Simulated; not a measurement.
# Sr2Cd4, r2SCAN: a self-consistent calculation at fixed positions

Program: an electronic-structure code (development build), plane waves with its own PAW datasets. The cell is disordered. It was generated, and needn't be a real material.

## Input

Lengths are in Å, energies in eV and positions fractional. Keys for the starting density, mixing and convergence are left out.

```yaml
crystal:
  lattice:
    - [5.287135, 0.806952, -1.083226]
    - [-0.12282, 6.20557, 1.041175]
    - [1.027746, -0.078957, 5.240972]
  atoms:
    - { symbol: Sr, position: [0.591614, 0.70498, 0.474676] }
    - { symbol: Sr, position: [0.074053, 0.557571, 0.085162] }
    - { symbol: Cd, position: [0.095084, 0.023087, 0.345122] }
    - { symbol: Cd, position: [0.399493, 0.954398, 0.925215] }
    - { symbol: Cd, position: [0.771049, 0.20877, 0.687548] }
    - { symbol: Cd, position: [0.600467, 0.287068, 0.170592] }
kpoints:
  mp_grid: { grid: [4, 3, 4], shift: [0.0, 0.0, 0.0] }
magnetization:
  spin_polarized: false
scf:
  occupations: { method: fermi_dirac }
  lower_state_search: "off"
hamiltonian:
  pseudopotentials: { kind: paw }
  xc: r2scan
basis:
  ecutwfc: 500
```

## Result

- Free energy: -40183.5765 eV per cell, -6697.2628 eV per atom (its zero depends on the PAW datasets)
- Energy extrapolated to zero smearing: -40183.5349 eV per cell
- Valence electrons: 100
- k-points at the start of the run: 26
- Spin: not polarised

Electrons near each atom are the smooth valence density's integral over a sphere (radii in Å: Sr 1.40, Cd 1.40). The spheres may overlap, only waves up to 11 Å⁻¹ are summed, and the values aren't ionic charges.

| Atom | Electrons |
|---|---|
| Sr 1 | 8.05 |
| Sr 2 | 8.02 |
| Cd 3 | 18.77 |
| Cd 4 | 18.80 |
| Cd 5 | 18.77 |
| Cd 6 | 18.83 |

Long-wave Fourier components of the smooth valence density, as the integral over the cell of the density times exp(-iG·r), in electrons:

| h k l | d, Å | Re | Im |
|---|---|---|---|
| 0 1 0 | 6.199 | 26.0 | -22.1 |
| 1 0 0 | 5.431 | -11.1 | 8.19 |
| 0 0 1 | 5.284 | 6.45 | -10.6 |
| 0 1 1 | 4.346 | -3.25 | 4.04 |
| 1 1 0 | 4.296 | 24.5 | -12.8 |
| 1 -1 0 | 3.902 | -22.5 | -16.1 |
| 1 0 -1 | 3.834 | -5.71 | -4.88 |
| 0 1 -1 | 3.760 | -0.43 | -3.89 |
| 1 0 1 | 3.742 | -25.7 | -15.1 |
| 1 1 1 | 3.475 | -10.9 | 0.12 |
| 1 -1 -1 | 3.317 | -6.15 | 10.2 |
| 1 1 -1 | 3.208 | -19.7 | 13.9 |
| 0 2 0 | 3.099 | -0.02 | -2.48 |
| 1 -1 1 | 2.987 | -40.8 | -31.9 |

This state isn't known to be the ground state.
